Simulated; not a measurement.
# Cu4Fe4Se8, BLYP: a self-consistent calculation at fixed positions

Program: an electronic-structure code (development build), plane waves with its own PAW datasets. The cell is disordered. It was generated, and needn't be a real material.

## Input

Lengths are in Å, energies in eV and positions fractional. Keys for the starting density, mixing and convergence are left out.

```yaml
crystal:
  lattice:
    - [7.707547, -0.024471, -0.043133]
    - [-1.804136, 6.756728, -0.272666]
    - [-0.314013, -1.322004, 7.240535]
  atoms:
    - { symbol: Cu, position: [0.393131, 0.201355, 0.886682] }
    - { symbol: Cu, position: [0.193626, 0.057419, 0.185797] }
    - { symbol: Cu, position: [0.603204, 0.945554, 0.096592] }
    - { symbol: Cu, position: [0.473353, 0.597956, 0.771014] }
    - { symbol: Fe, position: [0.294209, 0.490955, 0.386375] }
    - { symbol: Fe, position: [0.018335, 0.705485, 0.344127] }
    - { symbol: Fe, position: [0.684235, 0.546098, 0.093747] }
    - { symbol: Fe, position: [0.64667, 0.810099, 0.448632] }
    - { symbol: Se, position: [0.911589, 0.966756, 0.889485] }
    - { symbol: Se, position: [0.853201, 0.206609, 0.650892] }
    - { symbol: Se, position: [0.919928, 0.259697, 0.291538] }
    - { symbol: Se, position: [0.354697, 0.986023, 0.512447] }
    - { symbol: Se, position: [0.159648, 0.735743, 0.855127] }
    - { symbol: Se, position: [0.576738, 0.293673, 0.366908] }
    - { symbol: Se, position: [0.117352, 0.393411, 0.009951] }
    - { symbol: Se, position: [0.820604, 0.587719, 0.645209] }
kpoints:
  mp_grid: { grid: [3, 3, 3], shift: [0.5, 0.0, 0.0] }
magnetization:
  spin_polarized: false
scf:
  occupations: { method: cold, width: 0.0478 }
  lower_state_search: "off"
hamiltonian:
  pseudopotentials: { kind: paw }
  xc: blyp
basis:
  ecutwfc: 420
```

## Result

- Free energy: -88314.3965 eV per cell, -5519.6498 eV per atom (its zero depends on the PAW datasets)
- Energy extrapolated to zero smearing: -88314.3964 eV per cell
- Valence electrons: 268
- k-points at the start of the run: 14
- Spin: not polarised

Electrons near each atom are the smooth valence density's integral over a sphere (radii in Å: Cu 1.40, Fe 1.40, Se 1.40). The spheres may overlap, only waves up to 11 Å⁻¹ are summed, and the values aren't ionic charges.

| Atom | Electrons |
|---|---|
| Cu 1 | 18.02 |
| Cu 2 | 18.08 |
| Cu 3 | 18.00 |
| Cu 4 | 18.03 |
| Fe 5 | 14.96 |
| Fe 6 | 14.97 |
| Fe 7 | 14.91 |
| Fe 8 | 14.97 |
| Se 9 | 14.75 |
| Se 10 | 14.79 |
| Se 11 | 14.75 |
| Se 12 | 14.72 |
| Se 13 | 14.71 |
| Se 14 | 14.77 |
| Se 15 | 14.73 |
| Se 16 | 14.75 |

Long-wave Fourier components of the smooth valence density, as its integral over the cell times exp(-iG·r), in electrons:

| h k l | d, Å | Re | Im |
|---|---|---|---|
| 1 0 0 | 7.400 | -6.74 | 2.05 |
| 0 0 1 | 7.177 | 5.52 | -12.6 |
| 0 1 0 | 6.590 | -0.47 | -0.92 |
| 1 -1 0 | 5.777 | 7.80 | -3.66 |
| 0 1 -1 | 5.496 | 27.1 | 1.41 |
| 1 0 -1 | 5.447 | 7.40 | -9.63 |
| 1 0 1 | 4.900 | 4.34 | -20.4 |
| 1 -1 1 | 4.766 | 17.3 | 10.9 |
| 0 1 1 | 4.395 | -3.82 | -17.3 |
| 1 1 0 | 4.360 | -9.72 | -7.37 |
| 1 -1 -1 | 4.274 | 21.9 | -2.58 |
| 1 1 -1 | 4.127 | -2.69 | -15.2 |
| 2 0 0 | 3.700 | 1.27 | -1.63 |
| 2 -1 0 | 3.690 | -36.3 | 6.56 |

This state isn't known to be the ground state.
